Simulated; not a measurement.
# Rb2F6Ga, r2SCAN: a self-consistent calculation at fixed positions

Program: an electronic-structure code (development build), plane waves with its own PAW datasets. The cell is a known structure type with other elements put in, then strained and with its atoms displaced. It was generated, and needn't be a real material.

## Input

Lengths are in Å, energies in eV and positions fractional. Keys for the starting density, mixing and convergence are left out.

```yaml
crystal:
  lattice:
    - [5.876567, 0.004815, -0.022703]
    - [-2.934114, 5.067792, 0.048951]
    - [-0.018685, 0.035732, 4.962487]
  atoms:
    - { symbol: Rb, position: [0.333068, 0.663187, 0.697826] }
    - { symbol: Rb, position: [0.663937, 0.342766, 0.301501] }
    - { symbol: F, position: [0.132262, 0.855251, 0.239733] }
    - { symbol: F, position: [0.140197, 0.292834, 0.211641] }
    - { symbol: F, position: [0.700875, 0.832294, 0.204735] }
    - { symbol: F, position: [0.875594, 0.132405, 0.774483] }
    - { symbol: F, position: [0.307576, 0.151491, 0.801085] }
    - { symbol: F, position: [0.878023, 0.712939, 0.800258] }
    - { symbol: Ga, position: [0.967656, 0.995279, 0.997598] }
kpoints:
  mp_grid: { grid: [4, 4, 4], shift: [0.5, 0.0, 0.0] }
magnetization:
  spin_polarized: false
scf:
  occupations: { method: fermi_dirac }
  lower_state_search: "off"
hamiltonian:
  pseudopotentials: { kind: paw }
  xc: r2scan
basis:
  ecutwfc: 500
```

## Result

- Free energy: -15209.8871 eV per cell, -1689.9875 eV per atom (its zero depends on the PAW datasets)
- Energy extrapolated to zero smearing: -15209.7426 eV per cell
- Valence electrons: 73
- k-points at the start of the run: 32
- Spin: not polarised

Electrons near each atom are the smooth valence density's integral over a sphere (radii in Å: Rb 1.40, F 0.96, Ga 1.40). The spheres may overlap, only waves up to 11 Å⁻¹ are summed, and the values aren't ionic charges.

| Atom | Electrons |
|---|---|
| Rb 1 | 7.45 |
| Rb 2 | 7.46 |
| F 3 | 6.64 |
| F 4 | 6.69 |
| F 5 | 6.81 |
| F 6 | 6.89 |
| F 7 | 6.64 |
| F 8 | 6.74 |
| Ga 9 | 15.06 |

Long-wave Fourier components of the smooth valence density, as its integral over the cell times exp(-iG·r), in electrons:

| h k l | d, Å | Re | Im |
|---|---|---|---|
| 1 0 0 | 5.088 | 17.6 | 1.55 |
| 1 -1 0 | 5.080 | 18.5 | 0.93 |
| 0 1 0 | 5.070 | 16.1 | 1.20 |
| 0 0 1 | 4.962 | 15.5 | -0.11 |
| 1 -1 -1 | 3.575 | 16.6 | 2.01 |
| 0 1 1 | 3.572 | 12.7 | 1.54 |
| 1 0 1 | 3.554 | 15.0 | 2.95 |
| 1 0 -1 | 3.551 | 11.0 | 1.80 |
| 1 -1 1 | 3.525 | 13.0 | 0.94 |
| 0 1 -1 | 3.521 | 13.7 | -1.08 |
| 2 -1 0 | 2.938 | 8.20 | 4.42 |
| 1 1 0 | 2.932 | 7.43 | 2.60 |
| 1 -2 0 | 2.928 | 8.26 | 1.42 |
| 2 0 0 | 2.544 | -4.58 | 3.78 |

This state isn't known to be the ground state.
